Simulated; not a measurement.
# As8C2, r2SCAN: a self-consistent calculation at fixed positions

Program: an electronic-structure code (development build), plane waves with its own PAW datasets. The cell is a known structure type with other elements put in, then strained and with its atoms displaced. It was generated, and needn't be a real material.

## Input

Lengths are in Å, energies in eV and positions fractional. Keys for the starting density, mixing and convergence are left out.

```yaml
crystal:
  lattice:
    - [0.136098, 5.282606, -0.00681]
    - [5.308766, -2.508434, 0.045872]
    - [0.090318, 2.655197, -9.493888]
  atoms:
    - { symbol: As, position: [0.269321, 0.801005, 0.607683] }
    - { symbol: As, position: [0.015579, 0.679079, 0.90263] }
    - { symbol: As, position: [0.725281, 0.214312, 0.414485] }
    - { symbol: As, position: [0.941142, 0.295224, 0.115831] }
    - { symbol: C, position: [0.348735, 0.763408, 0.758469] }
    - { symbol: C, position: [0.650615, 0.24878, 0.243294] }
    - { symbol: As, position: [0.380869, 0.511349, 0.718962] }
    - { symbol: As, position: [0.621472, 0.974355, 0.783015] }
    - { symbol: As, position: [0.60137, 0.511332, 0.291483] }
    - { symbol: As, position: [0.399319, 0.996479, 0.201255] }
kpoints:
  mp_grid: { grid: [4, 4, 2], shift: [0.0, 0.0, 0.0] }
magnetization:
  spin_polarized: false
scf:
  occupations: { method: fermi_dirac }
  lower_state_search: "off"
hamiltonian:
  pseudopotentials: { kind: paw }
  xc: r2scan
basis:
  ecutwfc: 500
```

## Result

- Free energy: -39399.3686 eV per cell, -3939.9369 eV per atom (its zero depends on the PAW datasets)
- Energy extrapolated to zero smearing: -39399.2817 eV per cell
- Valence electrons: 128
- k-points at the start of the run: 20
- Spin: not polarised

Electrons near each atom are the smooth valence density's integral over a sphere (radii in Å: As 1.40, C 1.06). The spheres may overlap, only waves up to 11 Å⁻¹ are summed, and the values aren't ionic charges.

| Atom | Electrons |
|---|---|
| As 1 | 14.45 |
| As 2 | 14.07 |
| As 3 | 14.06 |
| As 4 | 14.51 |
| C 5 | 5.69 |
| C 6 | 5.24 |
| As 7 | 14.88 |
| As 8 | 14.82 |
| As 9 | 14.49 |
| As 10 | 14.49 |

Long-wave Fourier components of the smooth valence density, as its integral over the cell times exp(-iG·r), in electrons:

| h k l | d, Å | Re | Im |
|---|---|---|---|
| 0 0 1 | 9.490 | 0.10 | 0.90 |
| 0 1 0 | 5.372 | -2.06 | 3.15 |
| 0 0 2 | 4.745 | -36.1 | -2.44 |
| 0 1 -1 | 4.686 | 35.6 | 1.13 |
| 1 0 1 | 4.685 | 43.7 | 1.65 |
| 1 0 0 | 4.684 | -21.1 | 3.38 |
| 0 1 1 | 4.663 | -36.3 | 2.09 |
| 1 -1 1 | 4.517 | -20.4 | 0.13 |
| 1 -1 0 | 4.507 | -42.0 | 2.61 |
| 1 0 2 | 3.842 | 9.16 | 3.05 |
| 1 0 -1 | 3.841 | -1.65 | -0.24 |
| 1 -1 2 | 3.754 | 6.34 | -0.99 |
| 1 -1 -1 | 3.735 | 18.7 | -0.67 |
| 0 1 -2 | 3.566 | 1.78 | 2.00 |

This state isn't known to be the ground state.
